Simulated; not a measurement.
# Br4Cu3S4Hg4, PBE: a self-consistent calculation at fixed positions

Program: an electronic-structure code (development build), plane waves with its own PAW datasets. The cell is a crystal's, with a point defect. It was generated, and needn't be a real material.

## Input

Lengths are in Å, energies in eV and positions fractional. Keys for the starting density, mixing and convergence are left out.

```yaml
crystal:
  lattice:
    - [10.157661, -0.013985, -0.04104]
    - [-0.005912, 4.291731, 0.039905]
    - [-0.037238, 0.085658, 9.238384]
  atoms:
    - { symbol: Br, position: [0.25266, 0.002761, 0.471852] }
    - { symbol: Br, position: [0.750471, 0.019236, 0.540819] }
    - { symbol: Cu, position: [0.087927, 0.002203, 0.212978] }
    - { symbol: Cu, position: [0.583896, 0.014633, 0.78738] }
    - { symbol: Cu, position: [0.911458, 0.99656, 0.787502] }
    - { symbol: Br, position: [0.251041, 0.983697, 0.011678] }
    - { symbol: Br, position: [0.741323, 0.00512, 0.982552] }
    - { symbol: S, position: [0.004842, 0.513518, 0.765837] }
    - { symbol: S, position: [0.497617, 0.487356, 0.766049] }
    - { symbol: S, position: [0.508845, 0.493524, 0.23737] }
    - { symbol: S, position: [0.986172, 0.498023, 0.2425] }
    - { symbol: Hg, position: [0.250937, 0.510276, 0.790766] }
    - { symbol: Hg, position: [0.760735, 0.508154, 0.213327] }
    - { symbol: Hg, position: [0.005774, 0.486353, 0.4965] }
    - { symbol: Hg, position: [0.497557, 0.475155, 0.496319] }
kpoints:
  mp_grid: { grid: [2, 4, 2], shift: [0.5, 0.5, 0.0] }
magnetization:
  spin_polarized: false
scf:
  occupations: { method: cold, width: 0.068 }
  lower_state_search: "off"
hamiltonian:
  pseudopotentials: { kind: paw }
  xc: pbe
basis:
  ecutwfc: 420
```

## Result

- Free energy: -89873.3879 eV per cell, -5991.5592 eV per atom (its zero depends on the PAW datasets)
- Energy extrapolated to zero smearing: -89873.3872 eV per cell
- Valence electrons: 189
- k-points at the start of the run: 8
- Spin: not polarised

Electrons near each atom are the smooth valence density's integral over a sphere (radii in Å: Br 1.40, Cu 1.40, S 1.32, Hg 1.40). The spheres may overlap, only waves up to 11 Å⁻¹ are summed, and the values aren't ionic charges.

| Atom | Electrons |
|---|---|
| Br 1 | 5.99 |
| Br 2 | 6.01 |
| Cu 3 | 18.27 |
| Cu 4 | 18.46 |
| Cu 5 | 18.36 |
| Br 6 | 6.05 |
| Br 7 | 6.12 |
| S 8 | 5.32 |
| S 9 | 5.35 |
| S 10 | 5.12 |
| S 11 | 5.48 |
| Hg 12 | 18.49 |
| Hg 13 | 18.60 |
| Hg 14 | 18.55 |
| Hg 15 | 18.53 |

Long-wave Fourier components of the smooth valence density, as its integral over the cell times exp(-iG·r), in electrons:

| h k l | d, Å | Re | Im |
|---|---|---|---|
| 1 0 0 | 10.157 | 16.0 | 8.79 |
| 0 0 1 | 9.237 | -13.8 | 17.5 |
| 1 0 -1 | 6.861 | -1.86 | 18.8 |
| 1 0 1 | 6.807 | 8.35 | -13.5 |
| 2 0 0 | 5.079 | 20.9 | -13.2 |
| 0 0 2 | 4.619 | -39.4 | 10.1 |
| 2 0 -1 | 4.465 | -20.0 | -9.29 |
| 2 0 1 | 4.435 | -44.9 | 3.79 |
| 0 1 0 | 4.291 | -10.4 | -3.83 |
| 1 0 -2 | 4.217 | -18.5 | -2.60 |
| 1 0 2 | 4.192 | -8.21 | -15.9 |
| 1 -1 0 | 3.957 | 10.6 | 5.21 |
| 1 1 0 | 3.949 | 13.7 | 11.6 |
| 0 1 1 | 3.920 | 33.1 | 21.2 |

This state isn't known to be the ground state.
